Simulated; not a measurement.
# Sr2MoCrO6, PBEsol: a self-consistent calculation at fixed positions

Program: an electronic-structure code (development build), plane waves with its own PAW datasets. The cell is a known structure type with other elements put in, at an estimated volume. It was generated, and needn't be a real material.

## Input

Lengths are in Å, energies in eV and positions fractional. Keys for the starting density, mixing and convergence are left out.

```yaml
crystal:
  lattice:
    - [-0.001462, 5.577946, 0.0]
    - [5.576615, 0.0, 0.0]
    - [2.788267, 2.787446, -3.967405]
  atoms:
    - { symbol: Sr, position: [0.25154, 0.7515, 0.4998] }
    - { symbol: Sr, position: [0.74846, 0.2485, 0.5002] }
    - { symbol: Mo, position: [0.0, 0.0, 0.0], spin: 2.0 }
    - { symbol: Cr, position: [0.5, 0.5, 0.0], spin: 3.0 }
    - { symbol: O, position: [0.23148, 0.2408, 0.50606] }
    - { symbol: O, position: [0.76852, 0.7592, 0.49394] }
    - { symbol: O, position: [0.2188, 0.25862, 0.01536] }
    - { symbol: O, position: [0.7812, 0.74138, 0.98464] }
    - { symbol: O, position: [0.26686, 0.77728, 0.0164] }
    - { symbol: O, position: [0.73314, 0.22272, 0.9836] }
kpoints:
  mp_grid: { grid: [4, 4, 5], shift: [0.0, 0.0, 0.5] }
magnetization:
  spin_polarized: true
scf:
  occupations: { method: gaussian, width: 0.0178 }
hamiltonian:
  pseudopotentials: { kind: paw }
  xc: pbesol
basis:
  ecutwfc: 420
```

## Result

- Free energy: -18606.0088 eV per cell, -1860.6009 eV per atom (its zero depends on the PAW datasets)
- Energy extrapolated to zero smearing: -18606.0086 eV per cell
- Valence electrons: 84
- k-points at the start of the run: 42
- Spin: collinear
- Total spin moment of the cell: about 2.0 μB

Electrons near each atom are the smooth valence density's integral over a sphere (radii in Å: Sr 1.40, Mo 1.40, Cr 1.40, O 0.95). The spheres may overlap, only waves up to 11 Å⁻¹ are summed, and the values aren't ionic charges. The spin moments are the program's own, from other spheres that don't overlap.

| Atom | Electrons | Spin moment, μB |
|---|---|---|
| Sr 1 | 8.05 | 0.00 |
| Sr 2 | 8.05 | 0.00 |
| Mo 3 | 13.59 | -0.30 |
| Cr 4 | 13.91 | 2.05 |
| O 5 | 5.70 | 0.01 |
| O 6 | 5.70 | 0.01 |
| O 7 | 5.70 | 0.01 |
| O 8 | 5.70 | 0.01 |
| O 9 | 5.71 | 0.01 |
| O 10 | 5.71 | 0.01 |

Long-wave Fourier components of the smooth valence density, as its integral over the cell times exp(-iG·r), in electrons:

| h k l | d, Å | Re | Im |
|---|---|---|---|
| 1 0 0 | 4.564 | 1.01 | 0.00 |
| 0 1 1 | 4.563 | -0.09 | 0.00 |
| 1 0 1 | 4.562 | -2.97 | 0.00 |
| 0 1 0 | 4.562 | 0.94 | 0.00 |
| 0 0 1 | 3.967 | 18.2 | 0.00 |
| 1 -1 0 | 3.944 | 17.9 | 0.00 |
| 1 1 1 | 3.943 | 17.4 | 0.00 |
| 1 -1 -1 | 2.798 | 15.4 | 0.00 |
| 1 1 0 | 2.797 | 15.6 | 0.00 |
| 1 -1 1 | 2.797 | 15.6 | 0.00 |
| 1 1 2 | 2.797 | 14.8 | 0.00 |
| 2 0 1 | 2.789 | 16.4 | 0.00 |
| 0 2 1 | 2.788 | 16.7 | 0.00 |
| 1 0 -1 | 2.390 | -1.07 | 0.00 |

This state isn't known to be the ground state.
